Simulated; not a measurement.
# Sb2Tm2, PBE: a self-consistent calculation at fixed positions

Program: an electronic-structure code (development build), plane waves with its own PAW datasets. The cell is a known structure type with other elements put in, at an estimated volume. It was generated, and needn't be a real material.

## Input

Lengths are in Å, energies in eV and positions fractional. Keys for the starting density, mixing and convergence are left out.

```yaml
crystal:
  lattice:
    - [3.72764397, 0.0, 0.0]
    - [0.0, 3.72764397, 0.0]
    - [0.0, 0.0, 6.11740948]
  atoms:
    - { symbol: Sb, position: [0.5, 0.5, 0.25] }
    - { symbol: Sb, position: [0.5, 0.5, 0.75] }
    - { symbol: Tm, position: [0.0, 0.0, 0.0], spin: 2.0 }
    - { symbol: Tm, position: [0.0, 0.0, 0.5], spin: -2.0 }
kpoints:
  mp_grid: { grid: [5, 5, 3], shift: [0.5, 0.5, 0.0] }
magnetization:
  spin_polarized: true
scf:
  occupations: { method: fermi_dirac }
hamiltonian:
  pseudopotentials: { kind: paw }
  xc: pbe
basis:
  ecutwfc: 420
```

## Result

- Free energy: -38794.2070 eV per cell, -9698.5518 eV per atom (its zero depends on the PAW datasets)
- Energy extrapolated to zero smearing: -38794.0160 eV per cell
- Valence electrons: 76
- k-points at the start of the run: 12
- Spin: collinear
- Total spin moment of the cell: about 0.0 μB

Electrons near each atom are the smooth valence density's integral over a sphere (radii in Å: Sb 1.40, Tm 1.40). The spheres may overlap, only waves up to 11 Å⁻¹ are summed, and the values aren't ionic charges. The spin moments are the program's own, from other spheres that don't overlap.

| Atom | Electrons | Spin moment, μB |
|---|---|---|
| Sb 1 | 13.47 | 0.00 |
| Sb 2 | 13.47 | 0.00 |
| Tm 3 | 21.21 | 1.26 |
| Tm 4 | 21.21 | -1.26 |

Long-wave Fourier components of the smooth valence density, as the integral over the cell of the density times exp(-iG·r), in electrons:

| h k l | d, Å | Re | Im |
|---|---|---|---|
| 0 1 0 | 3.728 | 14.4 | 0.00 |
| 1 0 0 | 3.728 | 14.4 | 0.00 |
| 0 0 2 | 3.059 | 13.6 | 0.00 |
| 1 1 0 | 2.636 | 44.8 | 0.00 |
| 1 -1 0 | 2.636 | 44.8 | 0.00 |
| 0 1 2 | 2.365 | 41.0 | 0.00 |
| 0 1 -2 | 2.365 | 41.0 | 0.00 |
| 1 0 2 | 2.365 | 41.0 | 0.00 |
| 1 0 -2 | 2.365 | 41.0 | 0.00 |
| 1 1 2 | 1.997 | 11.7 | 0.00 |
| 1 1 -2 | 1.997 | 11.7 | 0.00 |
| 1 -1 2 | 1.997 | 11.7 | 0.00 |
| 1 -1 -2 | 1.997 | 11.7 | 0.00 |
| 0 2 0 | 1.864 | 32.1 | 0.00 |

This state isn't known to be the ground state. An open f shell has many self-consistent states, and a run often ends in a higher one.
